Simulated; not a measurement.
# K2Cs4Se4, PBE with spin-orbit coupling: a self-consistent calculation at fixed positions

Program: an electronic-structure code (development build), plane waves with its own PAW datasets. The cell is a known structure type with other elements put in, at an estimated volume. It was generated, and needn't be a real material.

## Input

Lengths are in Å, energies in eV and positions fractional. Keys for the starting density, mixing and convergence are left out.

```yaml
crystal:
  lattice:
    - [8.319276, 0.0, 0.0]
    - [0.0, 10.499797, 0.0]
    - [0.0, 0.0, 4.788546]
  atoms:
    - { symbol: K, position: [0.5, 0.5, 0.0] }
    - { symbol: K, position: [0.0, 0.0, 0.0] }
    - { symbol: Cs, position: [0.39222, 0.83311, 0.5] }
    - { symbol: Cs, position: [0.60778, 0.16689, 0.5] }
    - { symbol: Cs, position: [0.89222, 0.66689, 0.5] }
    - { symbol: Cs, position: [0.10778, 0.33311, 0.5] }
    - { symbol: Se, position: [0.23025, 0.59445, 0.0] }
    - { symbol: Se, position: [0.76975, 0.40555, 0.0] }
    - { symbol: Se, position: [0.73025, 0.90555, 0.0] }
    - { symbol: Se, position: [0.26975, 0.09445, 0.0] }
kpoints:
  mp_grid: { grid: [2, 2, 4], shift: [0.0, 0.5, 0.5] }
magnetization:
  noncollinear: true
  spin_orbit: true
scf:
  occupations: { method: cold, width: 0.0249 }
hamiltonian:
  pseudopotentials: { kind: paw_fr }
  xc: pbe
basis:
  ecutwfc: 420
```

## Result

- Free energy: -47657.4356 eV per cell, -4765.7436 eV per atom (its zero depends on the PAW datasets)
- Energy extrapolated to zero smearing: -47657.4363 eV per cell
- Valence electrons: 118
- k-points at the start of the run: 4
- Spin: spinor wavefunctions, with every site's spin moment under 0.01 μB

Electrons near each atom are the smooth valence density's integral over a sphere (radii in Å: K 1.40, Cs 1.40, Se 1.40). The spheres may overlap, only waves up to 11 Å⁻¹ are summed, and the values aren't ionic charges.

| Atom | Electrons |
|---|---|
| K 1 | 8.17 |
| K 2 | 8.17 |
| Cs 3 | 6.71 |
| Cs 4 | 6.71 |
| Cs 5 | 6.71 |
| Cs 6 | 6.71 |
| Se 7 | 14.99 |
| Se 8 | 14.99 |
| Se 9 | 14.99 |
| Se 10 | 14.99 |

Long-wave Fourier components of the smooth valence density, as its integral over the cell times exp(-iG·r), in electrons:

| h k l | d, Å | Re | Im |
|---|---|---|---|
| 1 1 0 | 6.521 | -1.73 | 0.00 |
| 1 -1 0 | 6.521 | -1.73 | 0.00 |
| 0 2 0 | 5.250 | 23.3 | 0.00 |
| 0 0 1 | 4.788 | 46.5 | 0.00 |
| 1 2 0 | 4.440 | -38.2 | 0.00 |
| 1 -2 0 | 4.440 | 38.2 | 0.00 |
| 2 0 0 | 4.160 | -34.4 | 0.00 |
| 2 1 0 | 3.867 | -8.62 | 0.00 |
| 2 -1 0 | 3.867 | 8.62 | 0.00 |
| 1 1 1 | 3.860 | 14.1 | 0.00 |
| 1 1 -1 | 3.860 | 14.1 | 0.00 |
| 1 -1 1 | 3.860 | 14.1 | 0.00 |
| 1 -1 -1 | 3.860 | 14.1 | 0.00 |
| 0 2 1 | 3.538 | 37.7 | 0.00 |

A later search on this cell and these settings reached a state 6.1 meV per atom lower, so the state above isn't the ground state.
